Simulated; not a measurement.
# Pt4Ba2, r2SCAN: a self-consistent calculation at fixed positions

Program: an electronic-structure code (development build), plane waves with its own PAW datasets. The cell is a known structure type with other elements put in, at an estimated volume. It was generated, and needn't be a real material.

## Input

Lengths are in Å, energies in eV and positions fractional. Keys for the starting density, mixing and convergence are left out.

```yaml
crystal:
  lattice:
    - [0.0, 4.056981, 4.056981]
    - [4.056981, 0.0, 4.056981]
    - [4.056981, 4.056981, 0.0]
  atoms:
    - { symbol: Pt, position: [0.625, 0.625, 0.625] }
    - { symbol: Pt, position: [0.125, 0.625, 0.625] }
    - { symbol: Pt, position: [0.625, 0.625, 0.125] }
    - { symbol: Pt, position: [0.625, 0.125, 0.625] }
    - { symbol: Ba, position: [0.0, 0.0, 0.0] }
    - { symbol: Ba, position: [0.25, 0.25, 0.25] }
kpoints:
  mp_grid: { grid: [4, 4, 4], shift: [0.0, 0.0, 0.0] }
magnetization:
  spin_polarized: false
scf:
  occupations: { method: fermi_dirac }
  lower_state_search: "off"
hamiltonian:
  pseudopotentials: { kind: paw }
  xc: r2scan
basis:
  ecutwfc: 500
```

## Result

- Free energy: -62081.3138 eV per cell, -10346.8856 eV per atom (its zero depends on the PAW datasets)
- Energy extrapolated to zero smearing: -62081.2805 eV per cell
- Valence electrons: 92
- k-points at the start of the run: 8
- Spin: not polarised

Electrons near each atom are the smooth valence density's integral over a sphere (radii in Å: Pt 1.40, Ba 1.40). The spheres may overlap, only waves up to 11 Å⁻¹ are summed, and the values aren't ionic charges.

| Atom | Electrons |
|---|---|
| Pt 1 | 16.94 |
| Pt 2 | 16.94 |
| Pt 3 | 16.94 |
| Pt 4 | 16.94 |
| Ba 5 | 7.44 |
| Ba 6 | 7.44 |

Long-wave Fourier components of the smooth valence density, as its integral over the cell times exp(-iG·r), in electrons:

| h k l | d, Å | Re | Im |
|---|---|---|---|
| 0 0 1 | 4.685 | -14.5 | 14.5 |
| 0 1 0 | 4.685 | -14.5 | 14.5 |
| 1 0 0 | 4.685 | -14.5 | 14.5 |
| 1 1 1 | 4.685 | -14.5 | -14.5 |
| 0 1 -1 | 2.869 | 6.05 | 0.00 |
| 1 0 -1 | 2.869 | 6.05 | 0.00 |
| 1 1 2 | 2.869 | 6.05 | 0.00 |
| 1 2 1 | 2.869 | 6.05 | 0.00 |
| 1 -1 0 | 2.869 | 6.05 | 0.00 |
| 2 1 1 | 2.869 | 6.05 | 0.00 |
| 0 1 2 | 2.446 | 14.5 | 14.5 |
| 0 2 1 | 2.446 | 14.5 | 14.5 |
| 1 0 2 | 2.446 | 14.5 | 14.5 |
| 1 1 -1 | 2.446 | 14.5 | -14.5 |

This state isn't known to be the ground state.
